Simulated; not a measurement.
# EuNi, a composed functional: a self-consistent calculation at fixed positions

Program: an electronic-structure code (development build), plane waves with its own PAW datasets. The cell is a known structure type with other elements put in, at an estimated volume. It was generated, and needn't be a real material.

## Input

Lengths are in Å, energies in eV and positions fractional. Keys for the starting density, mixing and convergence are left out.

```yaml
crystal:
  lattice:
    - [1.83028957, 3.17015142, 0.0]
    - [-1.83028957, 3.17015142, 0.0]
    - [0.0, 0.0, 3.57462974]
  atoms:
    - { symbol: Eu, position: [0.0, 0.0, 0.0], spin: 7.0 }
    - { symbol: Ni, position: [0.66667, 0.66663, 0.5], spin: -2.0 }
kpoints:
  mp_grid: { grid: [3, 3, 3], shift: [0, 0, 0] }
magnetization:
  spin_polarized: true
scf:
  occupations: { method: fermi_dirac }
hamiltonian:
  pseudopotentials: { kind: paw }
  xc: { preset: r2scan0, exx: 0.207 }
basis:
  ecutwfc: 500
```

## Result

The hybrid ran on the mesh above. Its free energy and density were then corrected to a 6×6×5 mesh, by adding the change that an r2SCAN run showed between the two meshes.

- Free energy: -14620.2553 eV per cell, -7310.1277 eV per atom (its zero depends on the PAW datasets)
- Valence electrons: 35
- k-points at the start of the run: 8
- Spin: collinear
- Total spin moment of the cell: about 6.8 μB

Electrons near each atom are the smooth valence density's integral over a sphere (radii in Å: Eu 1.40, Ni 1.38). The spheres may overlap, only waves up to 11 Å⁻¹ are summed, and the values aren't ionic charges. The spin moments are the program's own, from other spheres that don't overlap.

| Atom | Electrons | Spin moment, μB |
|---|---|---|
| Eu 1 | 15.06 | 6.94 |
| Ni 2 | 17.52 | -0.77 |

Long-wave Fourier components of the smooth valence density, as its integral over the cell times exp(-iG·r), in electrons:

| h k l | d, Å | Re | Im |
|---|---|---|---|
| 0 0 1 | 3.575 | -3.58 | 0.00 |
| 0 1 0 | 3.170 | 3.23 | 12.2 |
| 1 0 0 | 3.170 | 3.23 | 12.2 |
| 1 1 0 | 3.170 | 3.23 | -12.2 |
| 0 1 1 | 2.372 | 13.7 | -10.3 |
| 0 1 -1 | 2.372 | 13.7 | -10.3 |
| 1 0 1 | 2.372 | 13.7 | -10.3 |
| 1 0 -1 | 2.372 | 13.7 | -10.3 |
| 1 1 1 | 2.372 | 13.7 | 10.3 |
| 1 1 -1 | 2.372 | 13.7 | 10.3 |
| 1 -1 0 | 1.830 | 14.9 | 0.00 |
| 1 2 0 | 1.830 | 14.9 | 0.00 |
| 2 1 0 | 1.830 | 14.9 | 0.00 |
| 0 0 2 | 1.787 | 14.5 | 0.00 |

A later search on this cell and these settings reached a lower state, so the state above isn't the ground state.
